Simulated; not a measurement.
# Ru4Y2, LDA with spin-orbit coupling: a self-consistent calculation at fixed positions

Program: an electronic-structure code (development build), plane waves with its own PAW datasets. The cell is a known structure type with other elements put in, at an estimated volume. It was generated, and needn't be a real material.

## Input

Lengths are in Å, energies in eV and positions fractional. Keys for the starting density, mixing and convergence are left out.

```yaml
crystal:
  lattice:
    - [0.0, 3.883768, 3.883768]
    - [3.883768, 0.0, 3.883768]
    - [3.883768, 3.883768, 0.0]
  atoms:
    - { symbol: Ru, position: [0.625, 0.625, 0.625], spin: 2, spin_axis: [0.70711, 0.70711, 0.0] }
    - { symbol: Ru, position: [0.125, 0.625, 0.625], spin: -2, spin_axis: [0.70711, 0.70711, 0.0] }
    - { symbol: Ru, position: [0.625, 0.625, 0.125], spin: 2, spin_axis: [0.70711, 0.70711, 0.0] }
    - { symbol: Ru, position: [0.625, 0.125, 0.625], spin: -2, spin_axis: [0.70711, 0.70711, 0.0] }
    - { symbol: "Y", position: [0.0, 0.0, 0.0] }
    - { symbol: "Y", position: [0.25, 0.25, 0.25] }
kpoints:
  mp_grid: { grid: [4, 4, 4], shift: [0.0, 0.0, 0.0] }
magnetization:
  noncollinear: true
  spin_orbit: true
scf:
  occupations: { method: fermi_dirac }
hamiltonian:
  pseudopotentials: { kind: paw_fr }
  xc: lda
basis:
  ecutwfc: 420
```

## Result

- Free energy: -30532.2117 eV per cell, -5088.7019 eV per atom (its zero depends on the PAW datasets)
- Energy extrapolated to zero smearing: -30532.0620 eV per cell
- Valence electrons: 86
- k-points at the start of the run: 18
- Spin: spinor wavefunctions, with every site's spin moment under 0.01 μB

Electrons near each atom are the smooth valence density's integral over a sphere (radii in Å: Ru 1.40, Y 1.40). The spheres may overlap, only waves up to 11 Å⁻¹ are summed, and the values aren't ionic charges.

| Atom | Electrons |
|---|---|
| Ru 1 | 15.04 |
| Ru 2 | 15.04 |
| Ru 3 | 15.04 |
| Ru 4 | 15.04 |
| Y 5 | 8.89 |
| Y 6 | 8.89 |

Long-wave Fourier components of the smooth valence density, as the integral over the cell of the density times exp(-iG·r), in electrons:

| h k l | d, Å | Re | Im |
|---|---|---|---|
| 0 1 0 | 4.485 | -10.3 | 10.3 |
| 1 0 0 | 4.485 | -10.3 | 10.3 |
| 1 1 1 | 4.485 | -10.3 | -10.3 |
| 0 0 1 | 4.485 | -10.3 | 10.3 |
| 1 1 2 | 2.746 | 9.25 | 0.00 |
| 1 2 1 | 2.746 | 9.25 | 0.00 |
| 1 -1 0 | 2.746 | 9.25 | 0.00 |
| 2 1 1 | 2.746 | 9.25 | 0.00 |
| 0 1 -1 | 2.746 | 9.25 | 0.00 |
| 1 0 -1 | 2.746 | 9.25 | 0.00 |
| 1 2 2 | 2.342 | 14.1 | -14.1 |
| 2 1 2 | 2.342 | 14.1 | -14.1 |
| 2 2 1 | 2.342 | 14.1 | -14.1 |
| 0 1 2 | 2.342 | 14.1 | 14.1 |

This state isn't known to be the ground state.
